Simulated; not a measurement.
# Dy2Sb4Ag2Bi2O4ClEu, r2SCAN: a self-consistent calculation at fixed positions

Program: an electronic-structure code (development build), plane waves with its own PAW datasets. The cell is a stack of two films. It was generated, and needn't be a real material.

## Input

Lengths are in Å, energies in eV and positions fractional. Keys for the starting density, mixing and convergence are left out.

```yaml
crystal:
  lattice:
    - [4.171796, 0.061514, -0.029868]
    - [0.146397, 9.749749, -0.056224]
    - [-0.068433, -0.054127, 9.653306]
  atoms:
    - { symbol: Dy, position: [0.746359, 0.185752, 0.38756] }
    - { symbol: Dy, position: [0.256067, 0.653932, 0.126015] }
    - { symbol: Sb, position: [0.753198, 0.734388, 0.396954] }
    - { symbol: Sb, position: [0.250949, 0.107965, 0.126774] }
    - { symbol: Ag, position: [0.759733, 0.920878, 0.122243] }
    - { symbol: Ag, position: [0.247427, 0.919815, 0.38532] }
    - { symbol: Sb, position: [0.782145, 0.425656, 0.133084] }
    - { symbol: Sb, position: [0.245023, 0.418106, 0.387604] }
    - { symbol: Bi, position: [0.838181, 0.894462, 0.851851] }
    - { symbol: Bi, position: [0.837507, 0.454503, 0.842492] }
    - { symbol: O, position: [0.33295, 0.016375, 0.849663] }
    - { symbol: O, position: [0.842877, 0.020765, 0.664983] }
    - { symbol: O, position: [0.339782, 0.33663, 0.84861] }
    - { symbol: O, position: [0.84269, 0.33566, 0.669543] }
    - { symbol: Cl, position: [0.323195, 0.671764, 0.66615] }
    - { symbol: Eu, position: [0.337298, 0.170653, 0.670983] }
kpoints:
  mp_grid: { grid: [4, 2, 2], shift: [0.5, 0.5, 0.0] }
magnetization:
  spin_polarized: false
scf:
  occupations: { method: fermi_dirac, width: 0.0116 }
  lower_state_search: standard
hamiltonian:
  pseudopotentials: { kind: paw }
  xc: r2scan
basis:
  ecutwfc: 500
```

## Result

- Free energy: -99384.9291 eV per cell, -6211.5581 eV per atom (its zero depends on the PAW datasets)
- Energy extrapolated to zero smearing: -99384.9183 eV per cell
- Valence electrons: 216
- k-points at the start of the run: 8
- Spin: not polarised

Electrons near each atom are the smooth valence density's integral over a sphere (radii in Å: Dy 1.40, Sb 1.40, Ag 1.40, Bi 1.40, O 0.95, Cl 1.28, Eu 1.40). The spheres may overlap, only waves up to 11 Å⁻¹ are summed, and the values aren't ionic charges.

| Atom | Electrons |
|---|---|
| Dy 1 | 17.80 |
| Dy 2 | 17.79 |
| Sb 3 | 12.96 |
| Sb 4 | 12.98 |
| Ag 5 | 18.17 |
| Ag 6 | 18.04 |
| Sb 7 | 13.17 |
| Sb 8 | 13.02 |
| Bi 9 | 12.64 |
| Bi 10 | 12.78 |
| O 11 | 5.58 |
| O 12 | 5.57 |
| O 13 | 5.57 |
| O 14 | 5.64 |
| Cl 15 | 6.13 |
| Eu 16 | 14.63 |

Long-wave Fourier components of the smooth valence density, as its integral over the cell times exp(-iG·r), in electrons:

| h k l | d, Å | Re | Im |
|---|---|---|---|
| 0 1 0 | 9.746 | 21.0 | -7.41 |
| 0 0 1 | 9.652 | 1.64 | -26.4 |
| 0 1 -1 | 6.896 | -23.5 | 14.9 |
| 0 1 1 | 6.821 | 11.1 | 10.2 |
| 0 2 0 | 4.873 | 12.1 | 14.8 |
| 0 0 2 | 4.826 | -18.2 | 5.20 |
| 0 2 -1 | 4.370 | 28.3 | 6.16 |
| 0 1 -2 | 4.344 | -1.07 | 7.91 |
| 0 2 1 | 4.331 | 23.7 | 8.80 |
| 0 1 2 | 4.306 | 1.18 | 10.1 |
| 1 0 0 | 4.170 | 5.60 | 2.34 |
| 1 1 0 | 3.876 | -3.54 | 4.90 |
| 1 0 -1 | 3.848 | 7.48 | 6.57 |
| 1 0 1 | 3.809 | 2.79 | 6.12 |

This state isn't known to be the ground state.
